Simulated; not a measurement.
# B2Tm2Hf6, PBE +U: a self-consistent calculation at fixed positions

Program: an electronic-structure code (development build), plane waves with its own PAW datasets. The cell is a known structure type with other elements put in, at an estimated volume. It was generated, and needn't be a real material.

## Input

Lengths are in Å, energies in eV and positions fractional. Keys for the starting density, mixing and convergence are left out.

```yaml
crystal:
  lattice:
    - [4.44562585, 0.0, 4.44562585]
    - [0.0, 4.44562585, 0.0]
    - [4.44562585, 0.0, -4.44562585]
  atoms:
    - { symbol: B, position: [0.0, 0.5, 0.5], spin: 0.0 }
    - { symbol: B, position: [0.5, 0.5, 0.0], spin: 0.0 }
    - { symbol: Tm, position: [0.0, 0.0, 0.0], spin: 2.0 }
    - { symbol: Tm, position: [0.5, 0.0, 0.5], spin: 2.0 }
    - { symbol: Hf, position: [0.25, 0.5, 0.75], spin: 0.0 }
    - { symbol: Hf, position: [0.75, 0.5, 0.25], spin: 0.0 }
    - { symbol: Hf, position: [0.0, 0.0, 0.5], spin: 0.0 }
    - { symbol: Hf, position: [0.5, 0.0, 0.0], spin: 0.0 }
    - { symbol: Hf, position: [0.25, 0.5, 0.25], spin: 0.0 }
    - { symbol: Hf, position: [0.75, 0.5, 0.75], spin: 0.0 }
kpoints:
  mp_grid: { grid: [3, 4, 3], shift: [0.0, 0.0, 0.0] }
magnetization:
  spin_polarized: true
scf:
  occupations: { method: fermi_dirac, width: 0.1148 }
hamiltonian:
  pseudopotentials: { kind: paw }
  xc: pbe
  hubbard:
    projectors: all-electron-ortho-atomic
    sites: [{ species: Tm, l: f, u_eff: 7.31 }]
basis:
  ecutwfc: 420
```

## Result

- Free energy: -120458.4192 eV per cell, -12045.8419 eV per atom (its zero depends on the PAW datasets)
- Energy extrapolated to zero smearing: -120458.1257 eV per cell
- Valence electrons: 208
- k-points at the start of the run: 19 (the crystal's symmetry wasn't imposed)
- Spin: collinear

Electrons near each atom are the smooth valence density's integral over a sphere (radii in Å: B 1.15, Tm 1.40, Hf 1.40). The spheres may overlap, only waves up to 11 Å⁻¹ are summed, and the values aren't ionic charges. The spin moments are the program's own, from other spheres that don't overlap.

| Atom | Electrons | Spin moment, μB |
|---|---|---|
| B 1 | 3.47 | 0.03 |
| B 2 | 3.47 | 0.03 |
| Tm 3 | 20.98 | 2.12 |
| Tm 4 | 20.98 | 2.12 |
| Hf 5 | 24.39 | 0.04 |
| Hf 6 | 24.39 | 0.04 |
| Hf 7 | 24.39 | 0.04 |
| Hf 8 | 24.39 | 0.04 |
| Hf 9 | 24.39 | 0.04 |
| Hf 10 | 24.39 | 0.04 |

Long-wave Fourier components of the smooth valence density, as its integral over the cell times exp(-iG·r), in electrons:

| h k l | d, Å | Re | Im |
|---|---|---|---|
| 0 1 0 | 4.446 | -9.50 | 0.00 |
| 1 0 1 | 4.446 | -9.49 | 0.00 |
| 1 0 -1 | 4.446 | -9.49 | 0.00 |
| 0 0 2 | 3.143 | -0.56 | 0.00 |
| 1 1 1 | 3.143 | -0.57 | 0.00 |
| 1 1 -1 | 3.143 | -0.57 | 0.00 |
| 1 -1 1 | 3.143 | -0.57 | 0.00 |
| 1 -1 -1 | 3.143 | -0.57 | 0.00 |
| 2 0 0 | 3.143 | -0.57 | 0.00 |
| 0 1 2 | 2.567 | 119 | 0.00 |
| 0 1 -2 | 2.567 | 119 | 0.00 |
| 2 1 0 | 2.567 | 119 | 0.00 |
| 2 -1 0 | 2.567 | 119 | 0.00 |
| 0 2 0 | 2.223 | 109 | 0.00 |

This state isn't known to be the ground state. An open f shell has many self-consistent states, and a run often ends in a higher one.
